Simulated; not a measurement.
# Gd4, PBE +U: a self-consistent calculation at fixed positions

Program: an electronic-structure code (development build), plane waves with its own PAW datasets. The cell matches entry 9008498 of the Crystallography Open Database, at 0.972 times its volume per atom.

## Input

Lengths are in Å, energies in eV and positions fractional. Keys for the starting density, mixing and convergence are left out.

```yaml
crystal:
  lattice:
    - [3.59533382, 0.0, 0.0]
    - [-1.79766691, 3.11365419, 0.0]
    - [0.0, 0.0, 11.48446117]
  atoms:
    - { symbol: Gd, position: [0.33333, 0.66667, 0.125], spin: 7.0 }
    - { symbol: Gd, position: [0.33333, 0.66667, 0.625], spin: 7.0 }
    - { symbol: Gd, position: [0.66666, 0.33333, 0.375], spin: 7.0 }
    - { symbol: Gd, position: [0.66666, 0.33333, 0.875], spin: 7.0 }
kpoints:
  mp_grid: { grid: [6, 6, 2], shift: [0.0, 0.0, 0.0] }
magnetization:
  spin_polarized: true
scf:
  occupations: { method: fermi_dirac }
hamiltonian:
  pseudopotentials: { kind: paw }
  xc: pbe
  hubbard:
    projectors: all-electron-ortho-atomic
    sites: [{ species: Gd, l: f, u_eff: 5.27 }]
basis:
  ecutwfc: 420
```

## Result

- Free energy: -37328.5461 eV per cell, -9332.1365 eV per atom (its zero depends on the PAW datasets)
- Energy extrapolated to zero smearing: -37328.4785 eV per cell
- Valence electrons: 72
- k-points at the start of the run: 14
- Spin: collinear
- Total spin moment of the cell: about 31.0 μB

Electrons near each atom are the smooth valence density's integral over a sphere (radii in Å: Gd 1.40). The spheres may overlap, only waves up to 11 Å⁻¹ are summed, and the values aren't ionic charges. The spin moments are the program's own, from other spheres that don't overlap.

| Atom | Electrons | Spin moment, μB |
|---|---|---|
| Gd 1 | 15.72 | 7.46 |
| Gd 2 | 15.72 | 7.46 |
| Gd 3 | 15.72 | 7.46 |
| Gd 4 | 15.72 | 7.46 |

Long-wave Fourier components of the smooth valence density, as its integral over the cell times exp(-iG·r), in electrons:

| h k l | d, Å | Re | Im |
|---|---|---|---|
| 0 1 0 | 3.114 | -21.3 | 0.00 |
| 1 0 0 | 3.114 | -21.3 | 0.00 |
| 1 -1 0 | 3.114 | -21.3 | 0.00 |
| 0 0 4 | 2.871 | -39.7 | 0.00 |
| 0 1 2 | 2.737 | 32.9 | 0.00 |
| 0 1 -2 | 2.737 | -32.9 | 0.00 |
| 1 0 2 | 2.737 | -32.9 | 0.00 |
| 1 0 -2 | 2.737 | 32.9 | 0.00 |
| 1 -1 2 | 2.737 | 32.9 | 0.00 |
| 1 -1 -2 | 2.737 | -32.9 | 0.00 |
| 0 1 4 | 2.111 | 14.3 | 0.00 |
| 0 1 -4 | 2.111 | 14.3 | 0.00 |
| 1 0 4 | 2.111 | 14.3 | 0.00 |
| 1 0 -4 | 2.111 | 14.3 | 0.00 |

This state isn't known to be the ground state.
